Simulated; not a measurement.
# Y2H6, a composed functional: a self-consistent calculation at fixed positions

Program: an electronic-structure code (development build), plane waves with its own PAW datasets. The cell is a known structure type with other elements put in, then strained and with its atoms displaced. It was generated, and needn't be a real material.

## Input

Lengths are in Å, energies in eV and positions fractional. Keys for the starting density, mixing and convergence are left out.

```yaml
crystal:
  lattice:
    - [4.204284, 0.008399, 0.051479]
    - [0.008399, 4.162161, 0.029766]
    - [0.051479, 0.029766, 4.152135]
  atoms:
    - { symbol: "Y", position: [0.033465, 0.015575, 0.00913] }
    - { symbol: "Y", position: [0.484602, 0.511517, 0.501144] }
    - { symbol: H, position: [0.249083, 0.991107, 0.485023] }
    - { symbol: H, position: [0.487872, 0.748982, 0.012487] }
    - { symbol: H, position: [0.763304, 0.993844, 0.526632] }
    - { symbol: H, position: [0.499025, 0.269971, 0.99902] }
    - { symbol: H, position: [0.988195, 0.494108, 0.728429] }
    - { symbol: H, position: [0.979604, 0.493992, 0.256278] }
kpoints:
  mp_grid: { grid: [4, 4, 4], shift: [0.5, 0.0, 0.5] }
magnetization:
  spin_polarized: false
scf:
  occupations: { method: fermi_dirac }
  lower_state_search: "off"
hamiltonian:
  pseudopotentials: { kind: paw }
  xc: { exchange: { b88: 0.31, pbe: 0.69 }, correlation: lda }
basis:
  ecutwfc: 420
```

## Result

- Free energy: -7896.5966 eV per cell, -987.0746 eV per atom (its zero depends on the PAW datasets)
- Energy extrapolated to zero smearing: -7896.5966 eV per cell
- Valence electrons: 28
- k-points at the start of the run: 32
- Spin: not polarised

Electrons near each atom are the smooth valence density's integral over a sphere (radii in Å: Y 1.40, H 0.66). The spheres may overlap, only waves up to 11 Å⁻¹ are summed, and the values aren't ionic charges.

| Atom | Electrons |
|---|---|
| Y 1 | 8.84 |
| Y 2 | 8.84 |
| H 3 | 0.73 |
| H 4 | 0.71 |
| H 5 | 0.70 |
| H 6 | 0.71 |
| H 7 | 0.71 |
| H 8 | 0.71 |

Long-wave Fourier components of the smooth valence density, as the integral over the cell of the density times exp(-iG·r), in electrons:

| h k l | d, Å | Re | Im |
|---|---|---|---|
| 1 0 0 | 4.203 | -0.06 | -2.10 |
| 0 1 0 | 4.162 | -0.13 | -0.16 |
| 0 0 1 | 4.151 | -0.15 | -0.37 |
| 1 0 1 | 2.990 | 8.30 | -0.95 |
| 1 1 0 | 2.963 | 8.77 | -1.67 |
| 0 1 1 | 2.960 | 8.80 | -1.23 |
| 1 -1 0 | 2.952 | 8.71 | 0.22 |
| 0 1 -1 | 2.918 | 8.55 | -0.67 |
| 1 0 -1 | 2.918 | 8.51 | -0.43 |
| 1 1 1 | 2.444 | -0.39 | -1.50 |
| 1 -1 1 | 2.414 | -0.08 | -1.27 |
| 1 -1 -1 | 2.397 | 0.31 | -0.92 |
| 1 1 -1 | 2.381 | 0.33 | -1.06 |
| 2 0 0 | 2.102 | 7.11 | -0.24 |

This state isn't known to be the ground state.
